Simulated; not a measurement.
# NbPd3, PBE: a self-consistent calculation at fixed positions

Program: an electronic-structure code (development build), plane waves with its own PAW datasets. The cell is a known structure type with other elements put in, then strained and with its atoms displaced. It was generated, and needn't be a real material.

## Input

Lengths are in Å, energies in eV and positions fractional. Keys for the starting density, mixing and convergence are left out.

```yaml
crystal:
  lattice:
    - [3.963962, 0.019765, -0.024837]
    - [0.019765, 3.980252, 0.04081]
    - [-0.024837, 0.04081, 3.949903]
  atoms:
    - { symbol: Nb, position: [0.02427, 0.036591, 0.986177] }
    - { symbol: Pd, position: [0.984939, 0.462444, 0.530733] }
    - { symbol: Pd, position: [0.500497, 0.007328, 0.455873] }
    - { symbol: Pd, position: [0.530928, 0.536849, 0.011568] }
kpoints:
  mp_grid: { grid: [5, 5, 5], shift: [0.0, 0.5, 0.0] }
magnetization:
  spin_polarized: false
scf:
  occupations: { method: fermi_dirac }
  lower_state_search: "off"
hamiltonian:
  pseudopotentials: { kind: paw }
  xc: pbe
basis:
  ecutwfc: 420
```

## Result

- Free energy: -25471.5958 eV per cell, -6367.8990 eV per atom (its zero depends on the PAW datasets)
- Energy extrapolated to zero smearing: -25471.5125 eV per cell
- Valence electrons: 67
- k-points at the start of the run: 63
- Spin: not polarised

Electrons near each atom are the smooth valence density's integral over a sphere (radii in Å: Nb 1.40, Pd 1.40). The spheres may overlap, only waves up to 11 Å⁻¹ are summed, and the values aren't ionic charges.

| Atom | Electrons |
|---|---|
| Nb 1 | 11.35 |
| Pd 2 | 17.52 |
| Pd 3 | 17.49 |
| Pd 4 | 17.48 |

Long-wave Fourier components of the smooth valence density, as its integral over the cell times exp(-iG·r), in electrons:

| h k l | d, Å | Re | Im |
|---|---|---|---|
| 0 1 0 | 3.979 | -4.70 | -2.71 |
| 1 0 0 | 3.964 | -5.14 | 2.71 |
| 0 0 1 | 3.949 | -4.49 | -1.39 |
| 0 1 1 | 2.833 | -4.08 | 0.34 |
| 1 1 0 | 2.823 | -5.61 | -10.0 |
| 1 0 -1 | 2.816 | -4.85 | -6.33 |
| 1 -1 0 | 2.794 | -4.66 | 2.00 |
| 1 0 1 | 2.780 | -4.73 | 6.55 |
| 0 1 -1 | 2.775 | -5.34 | 7.85 |
| 1 -1 -1 | 2.307 | 31.2 | -0.69 |
| 1 1 1 | 2.303 | 29.8 | -2.40 |
| 1 1 -1 | 2.290 | 28.5 | -3.59 |
| 1 -1 1 | 2.256 | 29.6 | 0.31 |
| 0 2 0 | 1.990 | 23.6 | -2.23 |

This state isn't known to be the ground state.
